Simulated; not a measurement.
# Na2Yb2Se4, PBE +U: a self-consistent calculation at fixed positions

Program: an electronic-structure code (development build), plane waves with its own PAW datasets. The cell matches entry 8100306 of the Crystallography Open Database, at 1.015 times its volume per atom.

## Input

Lengths are in Å, energies in eV and positions fractional. Keys for the starting density, mixing and convergence are left out.

```yaml
crystal:
  lattice:
    - [2.03849319, 1.17692732, 6.95845339]
    - [-2.03849319, 1.17692732, 6.95845339]
    - [0.0, -4.70768918, 13.91690678]
  atoms:
    - { symbol: Na, position: [0.0, 0.0, 0.0], spin: 0.0 }
    - { symbol: Na, position: [0.0, 0.0, 0.5], spin: 0.0 }
    - { symbol: Yb, position: [0.5, 0.5, 0.25], spin: 1.0 }
    - { symbol: Yb, position: [0.5, 0.5, 0.75], spin: -1.0 }
    - { symbol: Se, position: [0.24238, 0.24238, 0.12119], spin: 0.0 }
    - { symbol: Se, position: [0.24238, 0.24238, 0.62119], spin: 0.0 }
    - { symbol: Se, position: [0.75762, 0.75762, 0.37881], spin: 0.0 }
    - { symbol: Se, position: [0.75762, 0.75762, 0.87881], spin: 0.0 }
kpoints:
  mp_grid: { grid: [5, 5, 3], shift: [0.0, 0.0, 0.5] }
magnetization:
  spin_polarized: true
scf:
  occupations: { method: fermi_dirac }
hamiltonian:
  pseudopotentials: { kind: paw }
  xc: pbe
  hubbard:
    projectors: all-electron-ortho-atomic
    sites: [{ species: Yb, l: f, u_eff: 3.54 }]
basis:
  ecutwfc: 420
```

## Result

- Free energy: -52449.7761 eV per cell, -6556.2220 eV per atom (its zero depends on the PAW datasets)
- Energy extrapolated to zero smearing: -52449.6943 eV per cell
- Valence electrons: 130
- k-points at the start of the run: 24
- Spin: collinear
- Total spin moment of the cell: about 0.0 μB

Electrons near each atom are the smooth valence density's integral over a sphere (radii in Å: Na 1.40, Yb 1.40, Se 1.40). The spheres may overlap, only waves up to 11 Å⁻¹ are summed, and the values aren't ionic charges. The spin moments are the program's own, from other spheres that don't overlap.

| Atom | Electrons | Spin moment, μB |
|---|---|---|
| Na 1 | 8.24 | 0.00 |
| Na 2 | 8.24 | 0.00 |
| Yb 3 | 21.95 | 0.58 |
| Yb 4 | 21.95 | -0.58 |
| Se 5 | 15.08 | 0.01 |
| Se 6 | 15.08 | -0.01 |
| Se 7 | 15.08 | 0.01 |
| Se 8 | 15.08 | -0.01 |

Long-wave Fourier components of the smooth valence density, as its integral over the cell times exp(-iG·r), in electrons:

| h k l | d, Å | Re | Im |
|---|---|---|---|
| 1 1 2 | 6.958 | -35.7 | 0.00 |
| 0 1 0 | 3.481 | -19.0 | 0.00 |
| 1 0 0 | 3.481 | -19.0 | 0.00 |
| 0 0 2 | 3.481 | -19.0 | 0.00 |
| 2 2 4 | 3.479 | 3.60 | 0.00 |
| 0 1 2 | 3.345 | 2.00 | 0.00 |
| 1 0 2 | 3.345 | 2.00 | 0.00 |
| 1 1 0 | 3.345 | 2.01 | 0.00 |
| 1 2 2 | 2.924 | 87.5 | 0.00 |
| 2 1 2 | 2.924 | 87.5 | 0.00 |
| 1 1 4 | 2.924 | 87.5 | 0.00 |
| 2 2 2 | 2.696 | -8.23 | 0.00 |
| 1 2 4 | 2.696 | -8.22 | 0.00 |
| 2 1 4 | 2.696 | -8.22 | 0.00 |

This state isn't known to be the ground state.
